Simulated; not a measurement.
# W2Se6Li4, a composed functional: a self-consistent calculation at fixed positions

Program: an electronic-structure code (development build), plane waves with its own PAW datasets. The cell is a stack of two films. It was generated, and needn't be a real material.

## Input

Lengths are in Å, energies in eV and positions fractional. Keys for the starting density, mixing and convergence are left out.

```yaml
crystal:
  lattice:
    - [3.772969, 0.057756, 0.042471]
    - [-1.836466, 3.166846, 0.02367]
    - [0.219598, 0.268106, 19.50951]
  atoms:
    - { symbol: W, position: [0.680493, 0.692858, 0.133765] }
    - { symbol: W, position: [0.963151, 0.298868, 0.394543] }
    - { symbol: Se, position: [0.737174, 0.817913, 0.318602] }
    - { symbol: Se, position: [0.96512, 0.391554, 0.065155] }
    - { symbol: Se, position: [0.560486, 0.676885, 0.436768] }
    - { symbol: Se, position: [0.996718, 0.449828, 0.189751] }
    - { symbol: Li, position: [0.439318, 0.471456, 0.623521] }
    - { symbol: Li, position: [0.833186, 0.266617, 0.852427] }
    - { symbol: Li, position: [0.133494, 0.880447, 0.736602] }
    - { symbol: Li, position: [0.528572, 0.558581, 0.974178] }
    - { symbol: Se, position: [0.125655, 0.858447, 0.563773] }
    - { symbol: Se, position: [0.451188, 0.492959, 0.793937] }
kpoints:
  mp_grid: { grid: [6, 6, 1], shift: [0.0, 0.5, 0.0] }
magnetization:
  spin_polarized: false
scf:
  occupations: { method: gaussian, width: 0.1168 }
  lower_state_search: "off"
hamiltonian:
  pseudopotentials: { kind: paw }
  xc:
    exchange: { pbe: { weight: 1.0, kappa: 1.097, mu: 0.1899 } }
    correlation: { pbe: { weight: 1.0, beta: 0.0329 } }
basis:
  ecutwfc: 420
```

## Result

- Free energy: -54371.0583 eV per cell, -4530.9215 eV per atom (its zero depends on the PAW datasets)
- Energy extrapolated to zero smearing: -54371.0386 eV per cell
- Valence electrons: 136
- k-points at the start of the run: 18
- Spin: not polarised

Electrons near each atom are the smooth valence density's integral over a sphere (radii in Å: W 1.40, Se 1.40, Li 1.40). The spheres may overlap, only waves up to 11 Å⁻¹ are summed, and the values aren't ionic charges.

| Atom | Electrons |
|---|---|
| W 1 | 13.05 |
| W 2 | 13.30 |
| Se 3 | 15.52 |
| Se 4 | 15.51 |
| Se 5 | 16.01 |
| Se 6 | 15.80 |
| Li 7 | 2.89 |
| Li 8 | 2.95 |
| Li 9 | 2.93 |
| Li 10 | 2.51 |
| Se 11 | 14.95 |
| Se 12 | 15.21 |

Long-wave Fourier components of the smooth valence density, as its integral over the cell times exp(-iG·r), in electrons:

| h k l | d, Å | Re | Im |
|---|---|---|---|
| 0 0 1 | 19.500 | -10.5 | -30.9 |
| 0 0 2 | 9.750 | -1.48 | -2.18 |
| 0 0 3 | 6.500 | -18.6 | -29.8 |
| 0 0 4 | 4.875 | -16.9 | -18.1 |
| 0 0 5 | 3.900 | 25.5 | 11.8 |
| 1 0 0 | 3.292 | 11.4 | 15.9 |
| 1 0 1 | 3.263 | 32.6 | -13.8 |
| 0 0 6 | 3.250 | -9.61 | 4.68 |
| 1 0 -1 | 3.228 | -21.0 | 24.9 |
| 1 -1 0 | 3.205 | 12.9 | 20.1 |
| 0 1 0 | 3.194 | -31.8 | 17.6 |
| 0 1 1 | 3.166 | -14.3 | -12.8 |
| 1 -1 1 | 3.165 | 6.95 | 12.2 |
| 1 -1 -1 | 3.160 | -33.1 | -5.21 |

This state isn't known to be the ground state.
